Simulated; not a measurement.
# Rh3NiLa2, PBE: a self-consistent calculation at fixed positions

Program: an electronic-structure code (development build), plane waves with its own PAW datasets. The cell is a crystal's, with a point defect. It was generated, and needn't be a real material.

## Input

Lengths are in Å, energies in eV and positions fractional. Keys for the starting density, mixing and convergence are left out.

```yaml
crystal:
  lattice:
    - [-0.045213, 3.752782, 3.840844]
    - [3.792672, 0.013502, 3.782128]
    - [3.800892, 3.702286, 0.005283]
  atoms:
    - { symbol: Rh, position: [0.637639, 0.615555, 0.61102] }
    - { symbol: Rh, position: [0.086793, 0.652098, 0.615965] }
    - { symbol: Ni, position: [0.646137, 0.627291, 0.107043] }
    - { symbol: Rh, position: [0.649929, 0.119477, 0.608891] }
    - { symbol: La, position: [0.027964, 0.971017, 0.996783] }
    - { symbol: La, position: [0.266571, 0.2289, 0.2474] }
kpoints:
  mp_grid: { grid: [4, 4, 4], shift: [0.5, 0.0, 0.5] }
magnetization:
  spin_polarized: false
scf:
  occupations: { method: fermi_dirac }
  lower_state_search: "off"
hamiltonian:
  pseudopotentials: { kind: paw }
  xc: pbe
basis:
  ecutwfc: 420
```

## Result

- Free energy: -37551.7486 eV per cell, -6258.6248 eV per atom (its zero depends on the PAW datasets)
- Energy extrapolated to zero smearing: -37551.6777 eV per cell
- Valence electrons: 91
- k-points at the start of the run: 32
- Spin: not polarised

Electrons near each atom are the smooth valence density's integral over a sphere (radii in Å: Rh 1.40, Ni 1.38, La 1.40). The spheres may overlap, only waves up to 11 Å⁻¹ are summed, and the values aren't ionic charges.

| Atom | Electrons |
|---|---|
| Rh 1 | 16.42 |
| Rh 2 | 16.48 |
| Ni 3 | 17.69 |
| Rh 4 | 16.45 |
| La 5 | 8.43 |
| La 6 | 8.42 |

Long-wave Fourier components of the smooth valence density, as its integral over the cell times exp(-iG·r), in electrons:

| h k l | d, Å | Re | Im |
|---|---|---|---|
| 1 0 0 | 4.427 | -8.90 | 19.0 |
| 1 1 1 | 4.358 | -14.3 | -13.8 |
| 0 0 1 | 4.348 | -12.1 | 10.1 |
| 0 1 0 | 4.336 | -11.6 | 16.7 |
| 0 1 1 | 3.819 | -2.82 | 2.68 |
| 1 1 0 | 3.808 | -1.79 | -2.45 |
| 1 0 1 | 3.720 | -3.98 | 1.49 |
| 1 0 -1 | 2.716 | 3.40 | -3.79 |
| 2 1 1 | 2.684 | 9.82 | -7.88 |
| 1 2 1 | 2.678 | 9.46 | -1.18 |
| 1 -1 0 | 2.678 | 10.0 | -6.75 |
| 1 1 2 | 2.652 | 2.94 | 0.36 |
| 0 1 -1 | 2.639 | 2.71 | 0.70 |
| 1 -1 -1 | 2.315 | 16.4 | 14.5 |

This state isn't known to be the ground state.
